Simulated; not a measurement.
# NiCl2Ti2Se4, PBE: a self-consistent calculation at fixed positions

Program: an electronic-structure code (development build), plane waves with its own PAW datasets. The cell is a stack of two films. It was generated, and needn't be a real material.

## Input

Lengths are in Å, energies in eV and positions fractional. Keys for the starting density, mixing and convergence are left out.

```yaml
crystal:
  lattice:
    - [6.141879, 0.000441, 0.107406]
    - [-0.000257, -3.384619, 0.000307]
    - [0.166817, -0.000819, 9.37545]
  atoms:
    - { symbol: Ni, position: [0.336032, 0.09742, 0.096948] }
    - { symbol: Cl, position: [0.9952, 0.071106, 0.236884] }
    - { symbol: Cl, position: [0.497725, 0.593317, 0.233295] }
    - { symbol: Ti, position: [0.864386, 0.46678, 0.378417] }
    - { symbol: Ti, position: [0.892218, 0.944599, 0.703406] }
    - { symbol: Se, position: [0.120273, 0.94475, 0.474289] }
    - { symbol: Se, position: [0.144568, 0.442278, 0.801048] }
    - { symbol: Se, position: [0.62665, 0.405042, 0.582842] }
    - { symbol: Se, position: [0.641857, 0.922817, 0.909087] }
kpoints:
  mp_grid: { grid: [3, 5, 2], shift: [0.0, 0.5, 0.5] }
magnetization:
  spin_polarized: false
scf:
  occupations: { method: fermi_dirac }
  lower_state_search: "off"
hamiltonian:
  pseudopotentials: { kind: paw }
  xc: pbe
basis:
  ecutwfc: 420
```

## Result

- Free energy: -34878.1798 eV per cell, -3875.3533 eV per atom (its zero depends on the PAW datasets)
- Energy extrapolated to zero smearing: -34878.0474 eV per cell
- Valence electrons: 120
- k-points at the start of the run: 15
- Spin: not polarised

Electrons near each atom are the smooth valence density's integral over a sphere (radii in Å: Ni 1.38, Cl 1.28, Ti 1.40, Se 1.40). The spheres may overlap, only waves up to 11 Å⁻¹ are summed, and the values aren't ionic charges.

| Atom | Electrons |
|---|---|
| Ni 1 | 17.25 |
| Cl 2 | 6.54 |
| Cl 3 | 6.25 |
| Ti 4 | 11.48 |
| Ti 5 | 11.09 |
| Se 6 | 15.20 |
| Se 7 | 14.96 |
| Se 8 | 15.09 |
| Se 9 | 14.86 |

Long-wave Fourier components of the smooth valence density, as its integral over the cell times exp(-iG·r), in electrons:

| h k l | d, Å | Re | Im |
|---|---|---|---|
| 0 0 1 | 9.371 | -6.51 | 8.09 |
| 1 0 0 | 6.139 | 6.45 | 0.39 |
| 1 0 1 | 5.220 | -30.5 | -7.34 |
| 1 0 -1 | 5.054 | -9.39 | -16.5 |
| 0 0 2 | 4.686 | 2.12 | 0.36 |
| 1 0 2 | 3.790 | -20.9 | 16.9 |
| 1 0 -2 | 3.663 | -4.93 | -17.2 |
| 0 1 0 | 3.385 | 12.3 | -8.01 |
| 0 1 1 | 3.183 | 12.3 | -6.90 |
| 0 1 -1 | 3.183 | 18.4 | 4.51 |
| 0 0 3 | 3.124 | -15.6 | -6.25 |
| 2 0 0 | 3.070 | -3.08 | -16.4 |
| 1 -1 0 | 2.964 | 9.25 | -11.3 |
| 1 1 0 | 2.964 | -4.70 | -5.49 |

This state isn't known to be the ground state.
